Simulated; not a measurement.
# Rh4Sn2Cu2Na2CdPb, a composed functional: a self-consistent calculation at fixed positions

Program: an electronic-structure code (development build), plane waves with its own PAW datasets. The cell is a stack of two films. It was generated, and needn't be a real material.

## Input

Lengths are in Å, energies in eV and positions fractional. Keys for the starting density, mixing and convergence are left out.

```yaml
crystal:
  lattice:
    - [4.684738, 0.008338, -0.021593]
    - [2.34959, 4.071312, -0.008976]
    - [-0.052342, 0.005095, 11.426723]
  atoms:
    - { symbol: Rh, position: [0.107558, 0.867875, 0.22184] }
    - { symbol: Rh, position: [0.42463, 0.18451, 0.479611] }
    - { symbol: Rh, position: [0.431428, 0.196848, 0.094397] }
    - { symbol: Rh, position: [0.778633, 0.51546, 0.346406] }
    - { symbol: Sn, position: [0.106775, 0.843311, 0.035506] }
    - { symbol: Sn, position: [0.416626, 0.199917, 0.286014] }
    - { symbol: Cu, position: [0.759116, 0.535238, 0.151926] }
    - { symbol: Cu, position: [0.095377, 0.860728, 0.413483] }
    - { symbol: Na, position: [0.207053, 0.807026, 0.719564] }
    - { symbol: Cd, position: [0.523483, 0.154309, 0.829849] }
    - { symbol: Pb, position: [0.890072, 0.479267, 0.929391] }
    - { symbol: Na, position: [0.874991, 0.484506, 0.609155] }
kpoints:
  mp_grid: { grid: [5, 5, 2], shift: [0.5, 0.0, 0.5] }
magnetization:
  spin_polarized: false
scf:
  occupations: { method: fermi_dirac, width: 0.0178 }
  lower_state_search: "off"
hamiltonian:
  pseudopotentials: { kind: paw }
  xc: { exchange: { b88: 0.47, rpw86: 0.53 }, correlation: lda }
basis:
  ecutwfc: 420
```

## Result

- Free energy: -74934.5433 eV per cell, -6244.5453 eV per atom (its zero depends on the PAW datasets)
- Energy extrapolated to zero smearing: -74934.5392 eV per cell
- Valence electrons: 186
- k-points at the start of the run: 25
- Spin: not polarised

Electrons near each atom are the smooth valence density's integral over a sphere (radii in Å: Rh 1.40, Sn 1.40, Cu 1.40, Na 1.40, Cd 1.40, Pb 1.40). The spheres may overlap, only waves up to 11 Å⁻¹ are summed, and the values aren't ionic charges.

| Atom | Electrons |
|---|---|
| Rh 1 | 16.86 |
| Rh 2 | 16.37 |
| Rh 3 | 16.67 |
| Rh 4 | 16.32 |
| Sn 5 | 12.92 |
| Sn 6 | 13.11 |
| Cu 7 | 18.91 |
| Cu 8 | 18.73 |
| Na 9 | 8.31 |
| Cd 10 | 18.88 |
| Pb 11 | 12.34 |
| Na 12 | 8.34 |

Long-wave Fourier components of the smooth valence density, as its integral over the cell times exp(-iG·r), in electrons:

| h k l | d, Å | Re | Im |
|---|---|---|---|
| 0 0 1 | 11.426 | 8.59 | -45.0 |
| 0 0 2 | 5.713 | -4.84 | 10.8 |
| 0 1 0 | 4.067 | 3.28 | -6.84 |
| 1 1 0 | 4.066 | -7.55 | 6.75 |
| 1 0 0 | 4.053 | 1.42 | -4.48 |
| 1 1 -1 | 3.840 | 5.29 | 8.02 |
| 0 1 1 | 3.833 | 4.46 | 0.09 |
| 0 1 -1 | 3.830 | -14.6 | -7.75 |
| 1 0 -1 | 3.830 | -4.58 | 18.7 |
| 1 1 1 | 3.821 | -15.5 | -6.40 |
| 1 0 1 | 3.810 | -4.47 | -1.23 |
| 0 0 3 | 3.809 | -15.4 | -19.9 |
| 1 1 -2 | 3.324 | 6.37 | 4.53 |
| 1 0 -2 | 3.319 | 4.95 | -2.39 |

This state isn't known to be the ground state.
